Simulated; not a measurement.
# Ru2PrGe2, a composed functional: a self-consistent calculation at fixed positions

Program: an electronic-structure code (development build), plane waves with its own PAW datasets. The cell matches entry 1538019 of the Crystallography Open Database, at 1.022 times its volume per atom.

## Input

Lengths are in Å, energies in eV and positions fractional. Keys for the starting density, mixing and convergence are left out.

```yaml
crystal:
  lattice:
    - [0.0, 4.294049, 0.0]
    - [4.294049, 0.0, 0.0]
    - [2.147025, 2.147025, -5.047497]
  atoms:
    - { symbol: Ru, position: [0.75, 0.25, 0.5] }
    - { symbol: Ru, position: [0.25, 0.75, 0.5] }
    - { symbol: Pr, position: [0.0, 0.0, 0.0] }
    - { symbol: Ge, position: [0.375, 0.375, 0.25] }
    - { symbol: Ge, position: [0.625, 0.625, 0.75] }
kpoints:
  mp_grid: { grid: [5, 5, 4], shift: [0.0, 0.0, 0.5] }
magnetization:
  spin_polarized: false
scf:
  occupations: { method: fermi_dirac, width: 0.093 }
  lower_state_search: "off"
hamiltonian:
  pseudopotentials: { kind: paw }
  xc: { exchange: { slater: 0.37, pbe: 0.63 }, correlation: pbe }
basis:
  ecutwfc: 420
```

## Result

- Free energy: -26981.9239 eV per cell, -5396.3848 eV per atom (its zero depends on the PAW datasets)
- Energy extrapolated to zero smearing: -26981.7211 eV per cell
- Valence electrons: 73
- k-points at the start of the run: 30
- Spin: not polarised

Electrons near each atom are the smooth valence density's integral over a sphere (radii in Å: Ru 1.40, Pr 1.40, Ge 1.40). The spheres may overlap, only waves up to 11 Å⁻¹ are summed, and the values aren't ionic charges.

| Atom | Electrons |
|---|---|
| Ru 1 | 15.22 |
| Ru 2 | 15.22 |
| Pr 3 | 10.36 |
| Ge 4 | 13.39 |
| Ge 5 | 13.39 |

Long-wave Fourier components of the smooth valence density, as its integral over the cell times exp(-iG·r), in electrons:

| h k l | d, Å | Re | Im |
|---|---|---|---|
| 0 0 1 | 5.048 | -17.3 | 0.00 |
| 0 1 1 | 3.951 | -7.95 | 0.00 |
| 1 0 1 | 3.951 | -7.95 | 0.00 |
| 0 1 0 | 3.951 | -7.95 | 0.00 |
| 1 0 0 | 3.951 | -7.95 | 0.00 |
| 1 1 1 | 3.036 | 5.57 | 0.00 |
| 1 -1 0 | 3.036 | 5.57 | 0.00 |
| 0 1 2 | 2.649 | 17.2 | 0.00 |
| 1 0 2 | 2.649 | 17.2 | 0.00 |
| 0 1 -1 | 2.649 | 17.2 | 0.00 |
| 1 0 -1 | 2.649 | 17.2 | 0.00 |
| 1 -1 -1 | 2.602 | 21.0 | 0.00 |
| 1 1 0 | 2.602 | 21.0 | 0.00 |
| 1 1 2 | 2.602 | 21.0 | 0.00 |

This state isn't known to be the ground state.
